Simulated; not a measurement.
# V2O8Mo, a composed functional: a self-consistent calculation at fixed positions

Program: an electronic-structure code (development build), plane waves with its own PAW datasets. The cell matches entry 1538319 of the Crystallography Open Database, at 0.988 times its volume per atom. It carries a charge of -2 e.

## Input

Lengths are in Å, energies in eV and positions fractional. Keys for the starting density, mixing and convergence are left out.

```yaml
crystal:
  lattice:
    - [9.66143508, 1.80280386, 0.0]
    - [9.66143508, -1.80280386, 0.0]
    - [0.0, 0.0, -4.11358009]
  atoms:
    - { symbol: V, position: [0.1866, 0.1866, 0.0246] }
    - { symbol: V, position: [0.8134, 0.8134, 0.0246] }
    - { symbol: O, position: [0.189, 0.189, 0.4823] }
    - { symbol: O, position: [0.811, 0.811, 0.4823] }
    - { symbol: O, position: [0.0961, 0.0961, 0.9064] }
    - { symbol: O, position: [0.9039, 0.9039, 0.9064] }
    - { symbol: Mo, position: [0.0, 0.0, 0.0284] }
    - { symbol: O, position: [0.7018, 0.7018, 0.8885] }
    - { symbol: O, position: [0.2982, 0.2982, 0.8885] }
    - { symbol: O, position: [0.0, 0.0, 0.4446] }
    - { symbol: O, position: [0.5, 0.5, 0.0704] }
kpoints:
  mp_grid: { grid: [5, 5, 5], shift: [0.5, 0.5, 0.0] }
magnetization:
  spin_polarized: false
scf:
  occupations: { method: fermi_dirac, width: 0.0165 }
  lower_state_search: "off"
hamiltonian:
  pseudopotentials: { kind: paw }
  xc:
    exchange: { pbe: { weight: 1.0, kappa: 0.854, mu: 0.2638 } }
    correlation: pbe
total_charge: -2
basis:
  ecutwfc: 420
```

## Result

- Free energy: -15393.0920 eV per cell, -1399.3720 eV per atom (its zero depends on the PAW datasets)
- Energy extrapolated to zero smearing: -15393.0896 eV per cell
- Valence electrons: 90
- k-points at the start of the run: 27
- Spin: not polarised

Electrons near each atom are the smooth valence density's integral over a sphere (radii in Å: V 1.40, O 0.95, Mo 1.40). The spheres may overlap, only waves up to 11 Å⁻¹ are summed, and the values aren't ionic charges.

| Atom | Electrons |
|---|---|
| V 1 | 13.30 |
| V 2 | 13.30 |
| O 3 | 5.59 |
| O 4 | 5.59 |
| O 5 | 5.78 |
| O 6 | 5.78 |
| Mo 7 | 14.52 |
| O 8 | 5.73 |
| O 9 | 5.73 |
| O 10 | 5.84 |
| O 11 | 5.98 |

Long-wave Fourier components of the smooth valence density, as the integral over the cell of the density times exp(-iG·r), in electrons:

| h k l | d, Å | Re | Im |
|---|---|---|---|
| 1 1 0 | 9.661 | -6.40 | 0.00 |
| 2 2 0 | 4.831 | 17.0 | 0.00 |
| 0 0 1 | 4.114 | 34.9 | 2.47 |
| 1 1 1 | 3.785 | -0.18 | -6.00 |
| 1 1 -1 | 3.785 | -0.18 | 6.00 |
| 0 1 0 | 3.544 | 24.6 | 0.00 |
| 1 0 0 | 3.544 | 24.6 | 0.00 |
| 3 3 0 | 3.220 | 30.2 | 0.00 |
| 1 2 0 | 3.146 | -11.2 | 0.00 |
| 2 1 0 | 3.146 | -11.2 | 0.00 |
| 2 2 1 | 3.132 | 3.60 | -6.80 |
| 2 2 -1 | 3.132 | 3.60 | 6.80 |
| 0 1 1 | 2.685 | 5.42 | 0.01 |
| 0 1 -1 | 2.685 | 5.42 | -0.01 |

This state isn't known to be the ground state.
